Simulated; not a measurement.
# RuO3Y, PBE: a self-consistent calculation at fixed positions

Program: an electronic-structure code (development build), plane waves with its own PAW datasets. The cell is a known structure type with other elements put in, at an estimated volume. It was generated, and needn't be a real material.

## Input

Lengths are in Å, energies in eV and positions fractional. Keys for the starting density, mixing and convergence are left out.

```yaml
crystal:
  lattice:
    - [4.03658469, 0.0, 0.0]
    - [0.0, 4.03658469, 0.0]
    - [0.0, 0.0, 4.03658469]
  atoms:
    - { symbol: Ru, position: [0.0, 0.0, 0.0], spin: -1.0 }
    - { symbol: O, position: [0.5, 0.0, 0.0], spin: 0.6 }
    - { symbol: O, position: [0.0, 0.5, 0.0], spin: 0.6 }
    - { symbol: O, position: [0.0, 0.0, 0.5], spin: 0.6 }
    - { symbol: "Y", position: [0.5, 0.5, 0.5], spin: 0.6 }
kpoints:
  mp_grid: { grid: [5, 5, 5], shift: [0.0, 0.0, 0.0] }
magnetization:
  spin_polarized: true
scf:
  occupations: { method: gaussian, width: 0.0549 }
hamiltonian:
  pseudopotentials: { kind: paw }
  xc: pbe
basis:
  ecutwfc: 420
```

## Result

- Free energy: -11430.3675 eV per cell, -2286.0735 eV per atom (its zero depends on the PAW datasets)
- Valence electrons: 45
- Spin: collinear
- Total spin moment of the cell: about -1.2 μB

Electrons near each atom are the smooth valence density's integral over a sphere (radii in Å: Ru 1.40, O 0.95, Y 1.40). The spheres may overlap, only waves up to 11 Å⁻¹ are summed, and the values aren't ionic charges. The spin moments are the program's own, from other spheres that don't overlap.

| Atom | Electrons | Spin moment, μB |
|---|---|---|
| Ru 1 | 15.65 | -0.76 |
| O 2 | 5.66 | -0.06 |
| O 3 | 5.66 | -0.06 |
| O 4 | 5.66 | -0.06 |
| Y 5 | 8.50 | -0.01 |

Long-wave Fourier components of the smooth valence density, as the integral over the cell of the density times exp(-iG·r), in electrons:

| h k l | d, Å | Re | Im |
|---|---|---|---|
| 0 0 1 | 4.037 | 10.2 | 0.00 |
| 0 1 0 | 4.037 | 10.2 | 0.00 |
| 1 0 0 | 4.037 | 10.2 | 0.00 |
| 0 1 1 | 2.854 | 9.64 | 0.00 |
| 0 1 -1 | 2.854 | 9.64 | 0.00 |
| 1 0 1 | 2.854 | 9.64 | 0.00 |
| 1 0 -1 | 2.854 | 9.64 | 0.00 |
| 1 1 0 | 2.854 | 9.64 | 0.00 |
| 1 -1 0 | 2.854 | 9.64 | 0.00 |
| 1 1 1 | 2.330 | -7.28 | 0.00 |
| 1 1 -1 | 2.330 | -7.28 | 0.00 |
| 1 -1 1 | 2.330 | -7.28 | 0.00 |
| 1 -1 -1 | 2.330 | -7.28 | 0.00 |
| 0 0 2 | 2.018 | 17.8 | 0.00 |

This state isn't known to be the ground state.
